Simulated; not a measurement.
# Cl3Ge3Sn2Ni4Cu2, a composed functional: a self-consistent calculation at fixed positions

Program: an electronic-structure code (development build), plane waves with its own PAW datasets. The cell is a stack of two films. It was generated, and needn't be a real material.

## Input

Lengths are in Å, energies in eV and positions fractional. Keys for the starting density, mixing and convergence are left out.

```yaml
crystal:
  lattice:
    - [4.124898, -0.030986, -0.010188]
    - [-2.089283, 3.592364, -0.04684]
    - [-0.043654, -0.256949, 17.599668]
  atoms:
    - { symbol: Cl, position: [0.298748, 0.493002, 0.041604] }
    - { symbol: Cl, position: [0.934133, 0.847472, 0.21056] }
    - { symbol: Cl, position: [0.634596, 0.173161, 0.39941] }
    - { symbol: Ge, position: [0.617465, 0.125555, 0.129732] }
    - { symbol: Ge, position: [0.335167, 0.469558, 0.312133] }
    - { symbol: Ge, position: [0.924609, 0.779745, 0.491824] }
    - { symbol: Sn, position: [0.076191, 0.367655, 0.608722] }
    - { symbol: Sn, position: [0.333399, 0.986777, 0.802921] }
    - { symbol: Ni, position: [0.014715, 0.278687, 0.743974] }
    - { symbol: Ni, position: [0.360582, 0.034398, 0.955349] }
    - { symbol: Ni, position: [0.414459, 0.010726, 0.651502] }
    - { symbol: Ni, position: [0.721194, 0.663849, 0.856721] }
    - { symbol: Cu, position: [0.661118, 0.644562, 0.706669] }
    - { symbol: Cu, position: [0.030253, 0.330306, 0.908773] }
kpoints:
  mp_grid: { grid: [5, 5, 1], shift: [0.5, 0.0, 0.5] }
magnetization:
  spin_polarized: false
scf:
  occupations: { method: fermi_dirac, width: 0.0931 }
  lower_state_search: "off"
hamiltonian:
  pseudopotentials: { kind: paw }
  xc: { exchange: r2scan, correlation: pbe }
basis:
  ecutwfc: 500
```

## Result

- Free energy: -64870.5187 eV per cell, -4633.6085 eV per atom (its zero depends on the PAW datasets)
- Energy extrapolated to zero smearing: -64870.4009 eV per cell
- Valence electrons: 201
- k-points at the start of the run: 13
- Spin: not polarised

Electrons near each atom are the smooth valence density's integral over a sphere (radii in Å: Cl 1.28, Ge 1.40, Sn 1.40, Ni 1.38, Cu 1.40). The spheres may overlap, only waves up to 11 Å⁻¹ are summed, and the values aren't ionic charges.

| Atom | Electrons |
|---|---|
| Cl 1 | 6.23 |
| Cl 2 | 6.20 |
| Cl 3 | 6.19 |
| Ge 4 | 12.37 |
| Ge 5 | 12.33 |
| Ge 6 | 12.45 |
| Sn 7 | 12.49 |
| Sn 8 | 12.53 |
| Ni 9 | 17.95 |
| Ni 10 | 17.40 |
| Ni 11 | 17.87 |
| Ni 12 | 17.74 |
| Cu 13 | 18.81 |
| Cu 14 | 18.61 |

Long-wave Fourier components of the smooth valence density, as its integral over the cell times exp(-iG·r), in electrons:

| h k l | d, Å | Re | Im |
|---|---|---|---|
| 0 0 1 | 17.594 | 15.0 | 65.3 |
| 0 0 2 | 8.797 | -23.0 | 8.27 |
| 0 0 3 | 5.865 | 11.2 | 6.83 |
| 0 0 4 | 4.399 | -13.4 | 27.1 |
| 1 -1 0 | 3.596 | 0.47 | 2.44 |
| 0 1 0 | 3.575 | 3.86 | -13.1 |
| 1 0 0 | 3.550 | -3.22 | -3.94 |
| 1 -1 1 | 3.530 | -9.89 | 4.04 |
| 0 1 -1 | 3.524 | 6.78 | -14.6 |
| 0 0 5 | 3.519 | -32.8 | 8.18 |
| 1 -1 -1 | 3.517 | -9.05 | -2.06 |
| 1 0 -1 | 3.492 | -5.06 | -14.2 |
| 0 1 1 | 3.484 | 6.37 | -13.7 |
| 1 0 1 | 3.467 | -9.24 | 3.83 |

This state isn't known to be the ground state.
